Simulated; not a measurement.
# Be2, a composed functional: a self-consistent calculation at fixed positions

Program: an electronic-structure code (development build), plane waves with its own PAW datasets. The cell matches entry 9012016 of the Crystallography Open Database, at 1.047 times its volume per atom.

## Input

Lengths are in Å, energies in eV and positions fractional. Keys for the starting density, mixing and convergence are left out.

```yaml
crystal:
  lattice:
    - [2.3333387, 0.0, 0.0]
    - [-1.16666935, 2.02073101, 0.0]
    - [0.0, 0.0, 3.6544336]
  atoms:
    - { symbol: Be, position: [0.33333, 0.66667, 0.25] }
    - { symbol: Be, position: [0.66666, 0.33333, 0.75] }
kpoints:
  mp_grid: { grid: [9, 9, 5], shift: [0.0, 0.0, 0.0] }
magnetization:
  spin_polarized: false
scf:
  occupations: { method: fermi_dirac, width: 0.0268 }
  lower_state_search: "off"
hamiltonian:
  pseudopotentials: { kind: paw }
  xc:
    exchange: { pbe: { weight: 1.0, kappa: 1.123, mu: 0.1073 } }
    correlation: lda
basis:
  ecutwfc: 420
```

## Result

- Free energy: -185.1228 eV per cell, -92.5614 eV per atom (its zero depends on the PAW datasets)
- Energy extrapolated to zero smearing: -185.1225 eV per cell
- Valence electrons: 4
- k-points at the start of the run: 36
- Spin: not polarised

Electrons near each atom are the smooth valence density's integral over a sphere (radii in Å: Be 1.31). The spheres may overlap, only waves up to 11 Å⁻¹ are summed, and the values aren't ionic charges.

| Atom | Electrons |
|---|---|
| Be 1 | 2.20 |
| Be 2 | 2.20 |

Long-wave Fourier components of the smooth valence density, as its integral over the cell times exp(-iG·r), in electrons:

| h k l | d, Å | Re | Im |
|---|---|---|---|
| 0 1 0 | 2.021 | -0.10 | 0.00 |
| 1 0 0 | 2.021 | -0.10 | 0.00 |
| 1 -1 0 | 2.021 | -0.10 | 0.00 |
| 0 0 2 | 1.827 | 0.05 | 0.00 |
| 0 1 1 | 1.768 | -0.08 | 0.00 |
| 0 1 -1 | 1.768 | 0.08 | 0.00 |
| 1 0 1 | 1.768 | 0.08 | 0.00 |
| 1 0 -1 | 1.768 | -0.08 | 0.00 |
| 1 -1 1 | 1.768 | -0.08 | 0.00 |
| 1 -1 -1 | 1.768 | 0.08 | 0.00 |
| 0 1 2 | 1.355 | -0.04 | 0.00 |
| 0 1 -2 | 1.355 | -0.04 | 0.00 |
| 1 0 2 | 1.355 | -0.04 | 0.00 |
| 1 0 -2 | 1.355 | -0.04 | 0.00 |

This state isn't known to be the ground state.
